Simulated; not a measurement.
# Al2Ru2, PBE with spin-orbit coupling: a self-consistent calculation at fixed positions

Program: an electronic-structure code (development build), plane waves with its own PAW datasets. The cell is a crystal's, with a point defect. It was generated, and needn't be a real material.

## Input

Lengths are in Å, energies in eV and positions fractional. Keys for the starting density, mixing and convergence are left out.

```yaml
crystal:
  lattice:
    - [6.076756, 0.004961, -0.045753]
    - [0.002481, 3.02567, 0.026526]
    - [-0.022876, 0.026526, 2.952071]
  atoms:
    - { symbol: Al, position: [0.246691, 0.439671, 0.459697] }
    - { symbol: Ru, position: [0.734993, 0.565496, 0.525981] }
    - { symbol: Ru, position: [0.005346, 0.982245, 0.998017] }
    - { symbol: Al, position: [0.511293, 0.044669, 0.990167] }
kpoints:
  mp_grid: { grid: [3, 6, 6], shift: [0.5, 0.0, 0.0] }
magnetization:
  noncollinear: true
  spin_orbit: true
scf:
  occupations: { method: fermi_dirac }
hamiltonian:
  pseudopotentials: { kind: paw_fr }
  xc: pbe
basis:
  ecutwfc: 420
```

## Result

- Free energy: -12836.1183 eV per cell, -3209.0296 eV per atom (its zero depends on the PAW datasets)
- Energy extrapolated to zero smearing: -12836.0635 eV per cell
- Valence electrons: 38
- k-points at the start of the run: 56
- Spin: spinor wavefunctions, with every site's spin moment under 0.01 μB

Electrons near each atom are the smooth valence density's integral over a sphere (radii in Å: Al 1.40, Ru 1.40). The spheres may overlap, only waves up to 11 Å⁻¹ are summed, and the values aren't ionic charges.

| Atom | Electrons |
|---|---|
| Al 1 | 2.62 |
| Ru 2 | 15.45 |
| Ru 3 | 15.38 |
| Al 4 | 2.72 |

Long-wave Fourier components of the smooth valence density, as its integral over the cell times exp(-iG·r), in electrons:

| h k l | d, Å | Re | Im |
|---|---|---|---|
| 1 0 0 | 6.076 | 10.7 | 11.6 |
| 2 0 0 | 3.038 | 0.17 | -2.80 |
| 0 1 0 | 3.025 | 0.78 | 4.62 |
| 0 0 1 | 2.951 | 0.14 | 1.57 |
| 1 1 0 | 2.710 | 5.55 | -7.25 |
| 1 -1 0 | 2.706 | 12.7 | -8.66 |
| 1 0 -1 | 2.671 | 10.6 | -8.39 |
| 1 0 1 | 2.639 | 7.57 | -8.44 |
| 2 1 0 | 2.146 | 12.6 | -1.14 |
| 2 -1 0 | 2.142 | 11.3 | 2.46 |
| 2 0 -1 | 2.133 | 12.1 | 1.71 |
| 0 1 1 | 2.132 | 11.5 | -2.71 |
| 2 0 1 | 2.101 | 12.2 | -0.20 |
| 0 1 -1 | 2.094 | 12.0 | -0.89 |

This state isn't known to be the ground state.
